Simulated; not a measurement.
# Tm2Fe4, PBE: a self-consistent calculation at fixed positions

Program: an electronic-structure code (development build), plane waves with its own PAW datasets. The cell is a known structure type with other elements put in, then strained and with its atoms displaced. It was generated, and needn't be a real material.

## Input

Lengths are in Å, energies in eV and positions fractional. Keys for the starting density, mixing and convergence are left out.

```yaml
crystal:
  lattice:
    - [-0.096684, 3.740815, 3.660309]
    - [3.612647, -0.059405, 3.62303]
    - [3.591019, 3.681909, -0.037778]
  atoms:
    - { symbol: Tm, position: [0.993125, 0.016939, 0.98247] }
    - { symbol: Tm, position: [0.226925, 0.22914, 0.239937] }
    - { symbol: Fe, position: [0.656316, 0.633332, 0.620562] }
    - { symbol: Fe, position: [0.16369, 0.629714, 0.586509] }
    - { symbol: Fe, position: [0.593573, 0.654872, 0.071887] }
    - { symbol: Fe, position: [0.653381, 0.137418, 0.612834] }
kpoints:
  mp_grid: { grid: [4, 4, 4], shift: [0.0, 0.5, 0.5] }
magnetization:
  spin_polarized: false
scf:
  occupations: { method: fermi_dirac }
  lower_state_search: "off"
hamiltonian:
  pseudopotentials: { kind: paw }
  xc: pbe
basis:
  ecutwfc: 420
```

## Result

- Free energy: -43742.9731 eV per cell, -7290.4955 eV per atom (its zero depends on the PAW datasets)
- Energy extrapolated to zero smearing: -43742.4599 eV per cell
- Valence electrons: 110
- k-points at the start of the run: 32
- Spin: not polarised

Electrons near each atom are the smooth valence density's integral over a sphere (radii in Å: Tm 1.40, Fe 1.40). The spheres may overlap, only waves up to 11 Å⁻¹ are summed, and the values aren't ionic charges.

| Atom | Electrons |
|---|---|
| Tm 1 | 20.99 |
| Tm 2 | 21.00 |
| Fe 3 | 15.73 |
| Fe 4 | 15.65 |
| Fe 5 | 15.76 |
| Fe 6 | 15.67 |

Long-wave Fourier components of the smooth valence density, as its integral over the cell times exp(-iG·r), in electrons:

| h k l | d, Å | Re | Im |
|---|---|---|---|
| 1 0 0 | 4.327 | 1.96 | 0.52 |
| 0 1 0 | 4.268 | 3.95 | 0.20 |
| 0 0 1 | 4.237 | 0.31 | 2.52 |
| 1 1 1 | 4.178 | -2.83 | -3.37 |
| 1 0 1 | 3.740 | -9.78 | -2.47 |
| 1 1 0 | 3.660 | 4.28 | -6.36 |
| 0 1 1 | 3.648 | 0.87 | -3.15 |
| 1 -1 0 | 2.654 | 28.3 | 8.15 |
| 0 1 -1 | 2.616 | 29.6 | 1.09 |
| 2 1 1 | 2.615 | 26.3 | 16.9 |
| 1 0 -1 | 2.611 | 29.4 | 1.61 |
| 1 1 2 | 2.571 | 29.3 | 4.44 |
| 1 2 1 | 2.558 | 27.4 | 12.0 |
| 2 0 1 | 2.270 | 32.5 | 18.6 |

This state isn't known to be the ground state.
